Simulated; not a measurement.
# Te6K2Ge2, PBE with spin-orbit coupling: a self-consistent calculation at fixed positions

Program: an electronic-structure code (development build), plane waves with its own PAW datasets. The cell is a known structure type with other elements put in, at an estimated volume. It was generated, and needn't be a real material.

## Input

Lengths are in Å, energies in eV and positions fractional. Keys for the starting density, mixing and convergence are left out.

```yaml
crystal:
  lattice:
    - [7.147286, 0.0, 0.0]
    - [-3.573643, 6.189735, 0.0]
    - [-3.573643, 2.063245, 7.153196]
  atoms:
    - { symbol: Te, position: [0.9112, 0.7188, 0.7446] }
    - { symbol: Te, position: [0.2812, 0.4478, 0.7446] }
    - { symbol: Te, position: [0.5522, 0.0888, 0.7446] }
    - { symbol: Te, position: [0.0888, 0.2812, 0.2554] }
    - { symbol: Te, position: [0.7188, 0.5522, 0.2554] }
    - { symbol: Te, position: [0.4478, 0.9112, 0.2554] }
    - { symbol: K, position: [0.3302, 0.6698, 0.9906] }
    - { symbol: K, position: [0.6698, 0.3302, 0.0094] }
    - { symbol: Ge, position: [0.059, 0.941, 0.177] }
    - { symbol: Ge, position: [0.941, 0.059, 0.823] }
kpoints:
  mp_grid: { grid: [3, 3, 3], shift: [0.0, 0.0, 0.5] }
magnetization:
  noncollinear: true
  spin_orbit: true
scf:
  occupations: { method: fermi_dirac }
hamiltonian:
  pseudopotentials: { kind: paw_fr }
  xc: pbe
basis:
  ecutwfc: 420
```

## Result

- Free energy: -53559.2102 eV per cell, -5355.9210 eV per atom (its zero depends on the PAW datasets)
- Energy extrapolated to zero smearing: -53559.0665 eV per cell
- Valence electrons: 142
- k-points at the start of the run: 27 (the crystal's symmetry wasn't imposed)
- Spin: spinor wavefunctions, with every site's spin moment under 0.01 μB

Electrons near each atom are the smooth valence density's integral over a sphere (radii in Å: Te 1.40, K 1.40, Ge 1.40). The spheres may overlap, only waves up to 11 Å⁻¹ are summed, and the values aren't ionic charges.

| Atom | Electrons |
|---|---|
| Te 1 | 14.06 |
| Te 2 | 14.06 |
| Te 3 | 14.06 |
| Te 4 | 14.06 |
| Te 5 | 14.06 |
| Te 6 | 14.06 |
| K 7 | 8.20 |
| K 8 | 8.20 |
| Ge 9 | 12.86 |
| Ge 10 | 12.86 |

Long-wave Fourier components of the smooth valence density, as its integral over the cell times exp(-iG·r), in electrons:

| h k l | d, Å | Re | Im |
|---|---|---|---|
| 0 0 1 | 7.153 | 24.2 | 0.00 |
| 0 1 0 | 5.947 | 7.85 | 0.00 |
| 1 0 0 | 5.947 | 7.85 | 0.00 |
| 1 -1 -1 | 5.947 | 7.85 | 0.00 |
| 0 1 1 | 5.362 | 6.99 | 0.00 |
| 1 0 -1 | 5.362 | 6.99 | 0.00 |
| 1 -1 0 | 5.362 | 6.99 | 0.00 |
| 0 1 -1 | 4.054 | -0.22 | 0.00 |
| 1 0 1 | 4.054 | -0.22 | 0.00 |
| 1 -1 -2 | 4.054 | -0.22 | 0.00 |
| 0 0 2 | 3.577 | -65.3 | 0.00 |
| 1 1 0 | 3.574 | 1.54 | 0.00 |
| 1 -2 -1 | 3.574 | 1.54 | 0.00 |
| 2 -1 -1 | 3.574 | 1.54 | 0.00 |

This state isn't known to be the ground state.
